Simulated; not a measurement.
# Sr2Te2, a composed functional: a self-consistent calculation at fixed positions

Program: an electronic-structure code (development build), plane waves with its own PAW datasets. The cell is strained, with displaced atoms. It was generated, and needn't be a real material.

## Input

Lengths are in Å, energies in eV and positions fractional. Keys for the starting density, mixing and convergence are left out.

```yaml
crystal:
  lattice:
    - [-6.322304, 3.157686, 3.264911]
    - [3.21638, 0.115898, 3.25947]
    - [3.257355, 3.275167, 0.074924]
  atoms:
    - { symbol: Sr, position: [0.017367, 0.071502, 0.015554] }
    - { symbol: Sr, position: [0.48199, 0.399988, 0.550695] }
    - { symbol: Te, position: [0.260625, 0.784267, 0.721683] }
    - { symbol: Te, position: [0.779617, 0.231748, 0.317411] }
kpoints:
  mp_grid: { grid: [1, 3, 3], shift: [0, 0, 0] }
magnetization:
  spin_polarized: false
scf:
  occupations: { method: fermi_dirac }
hamiltonian:
  pseudopotentials: { kind: paw }
  xc:
    exchange: pbe
    correlation: pbe
    exx: { coeff: 0.446, omega: 0.228 }
basis:
  ecutwfc: 420
```

## Result

The hybrid ran on the mesh above. Its free energy and density were then corrected to a 3×5×5 mesh, by adding the change that a PBE run showed between the two meshes.

- Free energy: -21080.2776 eV per cell, -5270.0694 eV per atom (its zero depends on the PAW datasets)
- Valence electrons: 52
- k-points at the start of the run: 5
- Spin: not polarised

Electrons near each atom are the smooth valence density's integral over a sphere (radii in Å: Sr 1.40, Te 1.40). The spheres may overlap, only waves up to 11 Å⁻¹ are summed, and the values aren't ionic charges.

| Atom | Electrons |
|---|---|
| Sr 1 | 8.09 |
| Sr 2 | 8.09 |
| Te 3 | 14.41 |
| Te 4 | 14.29 |

Long-wave Fourier components of the smooth valence density, as its integral over the cell times exp(-iG·r), in electrons:

| h k l | d, Å | Re | Im |
|---|---|---|---|
| 1 0 0 | 7.402 | 1.76 | -2.02 |
| 1 -1 -1 | 3.924 | 1.34 | 3.83 |
| 0 0 1 | 3.875 | -6.52 | 2.15 |
| 0 1 0 | 3.861 | 4.34 | -6.25 |
| 0 1 1 | 3.820 | -11.7 | 2.63 |
| 1 0 -1 | 3.704 | -10.8 | 2.43 |
| 2 0 0 | 3.701 | -10.3 | 5.61 |
| 1 -1 0 | 3.641 | -11.2 | 0.74 |
| 1 1 0 | 3.240 | 27.7 | -2.87 |
| 1 0 1 | 3.214 | 28.0 | -6.66 |
| 2 -1 -1 | 3.197 | 29.5 | -0.42 |
| 1 1 1 | 3.034 | -4.08 | -3.70 |
| 2 0 -1 | 2.940 | 3.96 | -3.31 |
| 2 -1 0 | 2.883 | -4.75 | 3.83 |

This state isn't known to be the ground state.
